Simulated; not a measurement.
# Al4Zn2Ru8, PBE: a self-consistent calculation at fixed positions

Program: an electronic-structure code (development build), plane waves with its own PAW datasets. The cell is a known structure type with other elements put in, then strained and with its atoms displaced. It was generated, and needn't be a real material.

## Input

Lengths are in Å, energies in eV and positions fractional. Keys for the starting density, mixing and convergence are left out.

```yaml
crystal:
  lattice:
    - [0.027175, 4.549414, 4.478847]
    - [4.717219, -0.071284, 4.577306]
    - [4.630968, 4.561622, 0.014967]
  atoms:
    - { symbol: Al, position: [0.993945, 0.007326, 0.999404] }
    - { symbol: Al, position: [0.501417, 0.010267, 0.989535] }
    - { symbol: Al, position: [0.995734, 0.00549, 0.513038] }
    - { symbol: Al, position: [0.996964, 0.492327, 0.004663] }
    - { symbol: Zn, position: [0.380732, 0.362559, 0.385647] }
    - { symbol: Zn, position: [0.616688, 0.621081, 0.628839] }
    - { symbol: Ru, position: [0.232803, 0.229827, 0.244264] }
    - { symbol: Ru, position: [0.214824, 0.769352, 0.752795] }
    - { symbol: Ru, position: [0.238439, 0.246801, 0.783393] }
    - { symbol: Ru, position: [0.761059, 0.201141, 0.763923] }
    - { symbol: Ru, position: [0.800775, 0.227539, 0.227235] }
    - { symbol: Ru, position: [0.770981, 0.745369, 0.778845] }
    - { symbol: Ru, position: [0.229913, 0.801754, 0.238949] }
    - { symbol: Ru, position: [0.777668, 0.767865, 0.194187] }
kpoints:
  mp_grid: { grid: [4, 4, 4], shift: [0.0, 0.0, 0.0] }
magnetization:
  spin_polarized: false
scf:
  occupations: { method: fermi_dirac }
  lower_state_search: "off"
hamiltonian:
  pseudopotentials: { kind: paw }
  xc: pbe
basis:
  ecutwfc: 420
```

## Result

- Free energy: -55794.6687 eV per cell, -3985.3335 eV per atom (its zero depends on the PAW datasets)
- Energy extrapolated to zero smearing: -55794.4045 eV per cell
- Valence electrons: 164
- k-points at the start of the run: 36
- Spin: not polarised

Electrons near each atom are the smooth valence density's integral over a sphere (radii in Å: Al 1.40, Zn 1.40, Ru 1.40). The spheres may overlap, only waves up to 11 Å⁻¹ are summed, and the values aren't ionic charges.

| Atom | Electrons |
|---|---|
| Al 1 | 4.87 |
| Al 2 | 4.76 |
| Al 3 | 4.94 |
| Al 4 | 4.81 |
| Zn 5 | 12.44 |
| Zn 6 | 12.35 |
| Ru 7 | 15.66 |
| Ru 8 | 15.71 |
| Ru 9 | 15.77 |
| Ru 10 | 15.79 |
| Ru 11 | 15.76 |
| Ru 12 | 15.63 |
| Ru 13 | 15.51 |
| Ru 14 | 15.66 |

Long-wave Fourier components of the smooth valence density, as its integral over the cell times exp(-iG·r), in electrons:

| h k l | d, Å | Re | Im |
|---|---|---|---|
| 0 1 0 | 5.398 | 4.48 | -1.16 |
| 1 1 1 | 5.288 | -4.70 | 0.35 |
| 0 0 1 | 5.266 | 3.27 | 1.36 |
| 1 0 0 | 5.245 | 4.63 | -0.41 |
| 0 1 1 | 4.659 | -0.47 | -1.71 |
| 1 0 1 | 4.590 | 1.71 | 2.47 |
| 1 1 0 | 4.519 | 0.48 | 0.25 |
| 1 -1 0 | 3.290 | 21.0 | -2.20 |
| 1 2 1 | 3.284 | -20.8 | 1.34 |
| 0 1 -1 | 3.250 | 20.1 | 5.74 |
| 1 1 2 | 3.250 | -20.5 | -2.16 |
| 1 0 -1 | 3.205 | 20.5 | 7.49 |
| 2 1 1 | 3.192 | -20.0 | -0.44 |
| 0 2 1 | 2.832 | 9.81 | -0.36 |

This state isn't known to be the ground state.
